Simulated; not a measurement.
# Mn2Bi2, LDA: a self-consistent calculation at fixed positions

Program: an electronic-structure code (development build), plane waves with its own PAW datasets. The cell is strained, with displaced atoms. It was generated, and needn't be a real material.

## Input

Lengths are in Å, energies in eV and positions fractional. Keys for the starting density, mixing and convergence are left out.

```yaml
crystal:
  lattice:
    - [4.269041, -0.045177, -0.008569]
    - [-2.173644, 3.807786, -0.013848]
    - [-0.012195, -0.029799, 6.188997]
  atoms:
    - { symbol: Mn, position: [0.010481, 0.007119, 0.001609] }
    - { symbol: Mn, position: [0.952145, 0.965283, 0.504674] }
    - { symbol: Bi, position: [0.36294, 0.643625, 0.244665] }
    - { symbol: Bi, position: [0.671437, 0.341616, 0.767517] }
kpoints:
  mp_grid: { grid: [5, 5, 3], shift: [0.0, 0.5, 0.0] }
magnetization:
  spin_polarized: false
scf:
  occupations: { method: fermi_dirac }
  lower_state_search: "off"
hamiltonian:
  pseudopotentials: { kind: paw }
  xc: lda
basis:
  ecutwfc: 420
```

## Result

- Free energy: -31849.5836 eV per cell, -7962.3959 eV per atom (its zero depends on the PAW datasets)
- Energy extrapolated to zero smearing: -31849.3658 eV per cell
- Valence electrons: 60
- k-points at the start of the run: 38
- Spin: not polarised

Electrons near each atom are the smooth valence density's integral over a sphere (radii in Å: Mn 1.40, Bi 1.40). The spheres may overlap, only waves up to 11 Å⁻¹ are summed, and the values aren't ionic charges.

| Atom | Electrons |
|---|---|
| Mn 1 | 14.20 |
| Mn 2 | 14.12 |
| Bi 3 | 12.85 |
| Bi 4 | 12.83 |

Long-wave Fourier components of the smooth valence density, as the integral over the cell of the density times exp(-iG·r), in electrons:

| h k l | d, Å | Re | Im |
|---|---|---|---|
| 0 0 1 | 6.189 | 1.82 | 0.19 |
| 0 1 0 | 3.784 | 11.8 | 1.50 |
| 1 -1 0 | 3.752 | 16.8 | 1.75 |
| 1 0 0 | 3.685 | 11.9 | 3.87 |
| 0 1 -1 | 3.243 | -14.1 | -4.30 |
| 0 1 1 | 3.215 | 13.2 | -2.55 |
| 1 -1 1 | 3.210 | 15.1 | -3.87 |
| 1 -1 -1 | 3.207 | -16.0 | 0.54 |
| 1 0 -1 | 3.178 | 13.6 | -5.04 |
| 1 0 1 | 3.155 | -13.7 | -1.64 |
| 0 0 2 | 3.094 | 5.03 | 0.41 |
| 0 1 -2 | 2.407 | 22.8 | 2.85 |
| 1 -1 2 | 2.389 | 23.0 | -1.39 |
| 1 -1 -2 | 2.386 | 19.9 | 1.05 |

This state isn't known to be the ground state. Spin polarisation was switched off, and a magnetic state may lie much lower.
